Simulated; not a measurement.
# H4PtNa2, r2SCAN: a self-consistent calculation at fixed positions

Program: an electronic-structure code (development build), plane waves with its own PAW datasets. The cell matches entry 8104240 of the Crystallography Open Database, at 1.020 times its volume per atom.

## Input

Lengths are in Å, energies in eV and positions fractional. Keys for the starting density, mixing and convergence are left out.

```yaml
crystal:
  lattice:
    - [-2.652893, 2.652893, 3.423088]
    - [2.652893, -2.652893, 3.423088]
    - [2.652893, 2.652893, -3.423088]
  atoms:
    - { symbol: H, position: [0.214, 0.214, 0.428] }
    - { symbol: H, position: [0.214, 0.786, 0.0] }
    - { symbol: H, position: [0.786, 0.786, 0.572] }
    - { symbol: H, position: [0.786, 0.214, 0.0] }
    - { symbol: Pt, position: [0.0, 0.0, 0.0] }
    - { symbol: Na, position: [0.75, 0.25, 0.5] }
    - { symbol: Na, position: [0.25, 0.75, 0.5] }
kpoints:
  mp_grid: { grid: [4, 4, 5], shift: [0.0, 0.0, 0.0] }
magnetization:
  spin_polarized: false
scf:
  occupations: { method: fermi_dirac }
  lower_state_search: "off"
hamiltonian:
  pseudopotentials: { kind: paw }
  xc: r2scan
basis:
  ecutwfc: 500
```

## Result

- Free energy: -15580.8461 eV per cell, -2225.8352 eV per atom (its zero depends on the PAW datasets)
- Energy extrapolated to zero smearing: -15580.8461 eV per cell
- Valence electrons: 40
- k-points at the start of the run: 27
- Spin: not polarised

Electrons near each atom are the smooth valence density's integral over a sphere (radii in Å: H 0.66, Pt 1.40, Na 1.40). The spheres may overlap, only waves up to 11 Å⁻¹ are summed, and the values aren't ionic charges.

| Atom | Electrons |
|---|---|
| H 1 | 0.74 |
| H 2 | 0.74 |
| H 3 | 0.74 |
| H 4 | 0.74 |
| Pt 5 | 17.52 |
| Na 6 | 8.23 |
| Na 7 | 8.23 |

Long-wave Fourier components of the smooth valence density, as the integral over the cell of the density times exp(-iG·r), in electrons:

| h k l | d, Å | Re | Im |
|---|---|---|---|
| 1 0 -1 | 4.194 | 14.6 | 0.00 |
| 0 1 0 | 4.194 | 14.6 | 0.00 |
| 0 1 -1 | 4.194 | 14.6 | 0.00 |
| 1 0 0 | 4.194 | 14.6 | 0.00 |
| 1 -1 0 | 3.752 | -1.33 | 0.00 |
| 0 0 1 | 3.752 | -1.33 | 0.00 |
| 1 1 -1 | 3.423 | 1.29 | 0.00 |
| 1 -1 1 | 2.653 | 19.9 | 0.00 |
| 1 -1 -1 | 2.653 | 19.9 | 0.00 |
| 0 2 -1 | 2.529 | 21.4 | 0.00 |
| 1 1 0 | 2.529 | 21.4 | 0.00 |
| 1 1 -2 | 2.529 | 21.4 | 0.00 |
| 2 0 -1 | 2.529 | 21.4 | 0.00 |
| 0 1 1 | 2.242 | 7.14 | 0.00 |

This state isn't known to be the ground state.
